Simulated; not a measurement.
# Fe3O8ClPb4, PBEsol: a self-consistent calculation at fixed positions

Program: an electronic-structure code (development build), plane waves with its own PAW datasets. The cell is a slab in vacuum. It was generated, and needn't be a real material.

## Input

Lengths are in Å, energies in eV and positions fractional. Keys for the starting density, mixing and convergence are left out.

```yaml
crystal:
  lattice:
    - [5.660135, 0.0, 0.0]
    - [-0.902243, 15.435783, 0.0]
    - [0.0, 0.0, 15.550935]
  atoms:
    - { symbol: Fe, position: [0.12885, 0.502484, 0.040455], spin: 4.0 }
    - { symbol: O, position: [0.90263, 0.500389, 0.12685], spin: 0.0 }
    - { symbol: O, position: [0.37766, 0.50996, 0.130859], spin: 0.0 }
    - { symbol: Cl, position: [0.137879, 0.006731, 0.041525], spin: 0.0 }
    - { symbol: Pb, position: [0.633335, 0.121349, 0.045586], spin: 0.0 }
    - { symbol: Pb, position: [0.64793, 0.883667, 0.043488], spin: 0.0 }
    - { symbol: Pb, position: [0.646003, 0.375374, 0.046316], spin: 0.0 }
    - { symbol: Pb, position: [0.630371, 0.622793, 0.038404], spin: 0.0 }
    - { symbol: Fe, position: [0.130801, 0.24736, 0.04842], spin: 4.0 }
    - { symbol: Fe, position: [0.108948, 0.750611, 0.046555], spin: 4.0 }
    - { symbol: O, position: [0.124015, 0.372442, 0.045613], spin: 0.0 }
    - { symbol: O, position: [0.124743, 0.628863, 0.050628], spin: 0.0 }
    - { symbol: O, position: [0.899369, 0.221619, 0.129498], spin: 0.0 }
    - { symbol: O, position: [0.372304, 0.218379, 0.132626], spin: 0.0 }
    - { symbol: O, position: [0.902887, 0.791916, 0.131517], spin: 0.0 }
    - { symbol: O, position: [0.39903, 0.788512, 0.130688], spin: 0.0 }
kpoints:
  mp_grid: { grid: [3, 2, 1], shift: [0.0, 0.0, 0.0] }
magnetization:
  spin_polarized: true
scf:
  occupations: { method: fermi_dirac, width: 0.0501 }
hamiltonian:
  pseudopotentials: { kind: paw }
  xc: pbesol
basis:
  ecutwfc: 420
```

## Result

- Free energy: -65895.3361 eV per cell, -4118.4585 eV per atom (its zero depends on the PAW datasets)
- Energy extrapolated to zero smearing: -65895.3057 eV per cell
- Valence electrons: 159
- k-points at the start of the run: 4
- Spin: collinear
- Total spin moment of the cell: about 4.3 μB

Electrons near each atom are the smooth valence density's integral over a sphere (radii in Å: Fe 1.40, O 0.95, Cl 1.28, Pb 1.40). The spheres may overlap, only waves up to 11 Å⁻¹ are summed, and the values aren't ionic charges. The spin moments are the program's own, from other spheres that don't overlap.

| Atom | Electrons | Spin moment, μB |
|---|---|---|
| Fe 1 | 15.85 | -2.98 |
| O 2 | 5.41 | -0.28 |
| O 3 | 5.35 | -0.28 |
| Cl 4 | 6.09 | 0.01 |
| Pb 5 | 11.77 | -0.01 |
| Pb 6 | 11.79 | 0.00 |
| Pb 7 | 11.69 | -0.01 |
| Pb 8 | 11.71 | -0.01 |
| Fe 9 | 15.72 | 2.99 |
| Fe 10 | 15.52 | 3.09 |
| O 11 | 5.52 | 0.07 |
| O 12 | 5.54 | 0.08 |
| O 13 | 5.43 | 0.24 |
| O 14 | 5.37 | 0.20 |
| O 15 | 5.40 | 0.33 |
| O 16 | 5.34 | 0.29 |

Long-wave Fourier components of the smooth valence density, as its integral over the cell times exp(-iG·r), in electrons:

| h k l | d, Å | Re | Im |
|---|---|---|---|
| 0 0 1 | 15.551 | 140 | -59.9 |
| 0 1 0 | 15.436 | -22.9 | -0.19 |
| 0 1 1 | 10.955 | -20.6 | 8.92 |
| 0 1 -1 | 10.955 | -19.6 | -9.09 |
| 0 0 2 | 7.776 | 92.3 | -94.6 |
| 0 2 0 | 7.718 | -16.1 | -0.82 |
| 0 1 2 | 6.944 | -14.1 | 14.5 |
| 0 1 -2 | 6.944 | -12.3 | -14.1 |
| 0 2 1 | 6.913 | -11.9 | 8.99 |
| 0 2 -1 | 6.913 | -12.6 | -11.0 |
| 1 0 0 | 5.651 | 14.9 | -9.26 |
| 0 2 2 | 5.478 | -3.06 | 13.0 |
| 0 2 -2 | 5.478 | -3.68 | -15.8 |
| 1 -1 0 | 5.409 | -10.2 | 11.3 |

This state isn't known to be the ground state.
